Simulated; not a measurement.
# BiCuGa3, PBE: a self-consistent calculation at fixed positions

Program: an electronic-structure code (development build), plane waves with its own PAW datasets. The cell is a known structure type with other elements put in, at an estimated volume. It was generated, and needn't be a real material.

## Input

Lengths are in Å, energies in eV and positions fractional. Keys for the starting density, mixing and convergence are left out.

```yaml
crystal:
  lattice:
    - [0.0, 4.195418, 0.0]
    - [4.195418, 0.0, 0.0]
    - [2.097709, 2.097709, -5.227328]
  atoms:
    - { symbol: Bi, position: [0.1486, 0.1486, 0.7028] }
    - { symbol: Cu, position: [0.51808, 0.51808, 0.96384] }
    - { symbol: Ga, position: [0.89842, 0.39842, 0.20316] }
    - { symbol: Ga, position: [0.39842, 0.89842, 0.20316] }
    - { symbol: Ga, position: [0.7444, 0.7444, 0.5112] }
kpoints:
  mp_grid: { grid: [5, 5, 4], shift: [0.0, 0.0, 0.0] }
magnetization:
  spin_polarized: false
scf:
  occupations: { method: fermi_dirac, width: 0.0998 }
  lower_state_search: "off"
hamiltonian:
  pseudopotentials: { kind: paw }
  xc: pbe
basis:
  ecutwfc: 420
```

## Result

- Free energy: -30370.2394 eV per cell, -6074.0479 eV per atom (its zero depends on the PAW datasets)
- Energy extrapolated to zero smearing: -30370.2092 eV per cell
- Valence electrons: 73
- k-points at the start of the run: 33
- Spin: not polarised

Electrons near each atom are the smooth valence density's integral over a sphere (radii in Å: Bi 1.40, Cu 1.40, Ga 1.40). The spheres may overlap, only waves up to 11 Å⁻¹ are summed, and the values aren't ionic charges.

| Atom | Electrons |
|---|---|
| Bi 1 | 12.70 |
| Cu 2 | 18.78 |
| Ga 3 | 12.13 |
| Ga 4 | 12.13 |
| Ga 5 | 12.23 |

Long-wave Fourier components of the smooth valence density, as its integral over the cell times exp(-iG·r), in electrons:

| h k l | d, Å | Re | Im |
|---|---|---|---|
| 0 0 1 | 5.227 | 8.64 | -5.66 |
| 0 1 0 | 3.894 | -10.4 | 4.10 |
| 0 1 1 | 3.894 | -10.4 | -4.10 |
| 1 0 0 | 3.894 | -10.4 | 4.10 |
| 1 0 1 | 3.894 | -10.4 | -4.10 |
| 1 1 1 | 2.967 | 13.2 | 0.00 |
| 1 -1 0 | 2.967 | 13.2 | 0.00 |
| 0 1 2 | 2.681 | -18.6 | 6.16 |
| 0 1 -1 | 2.681 | -18.6 | -6.17 |
| 1 0 2 | 2.681 | -18.6 | 6.16 |
| 1 0 -1 | 2.681 | -18.6 | -6.17 |
| 0 0 2 | 2.614 | 1.01 | -8.22 |
| 1 1 0 | 2.580 | -1.87 | -25.7 |
| 1 1 2 | 2.580 | -1.87 | 25.7 |

This state isn't known to be the ground state.
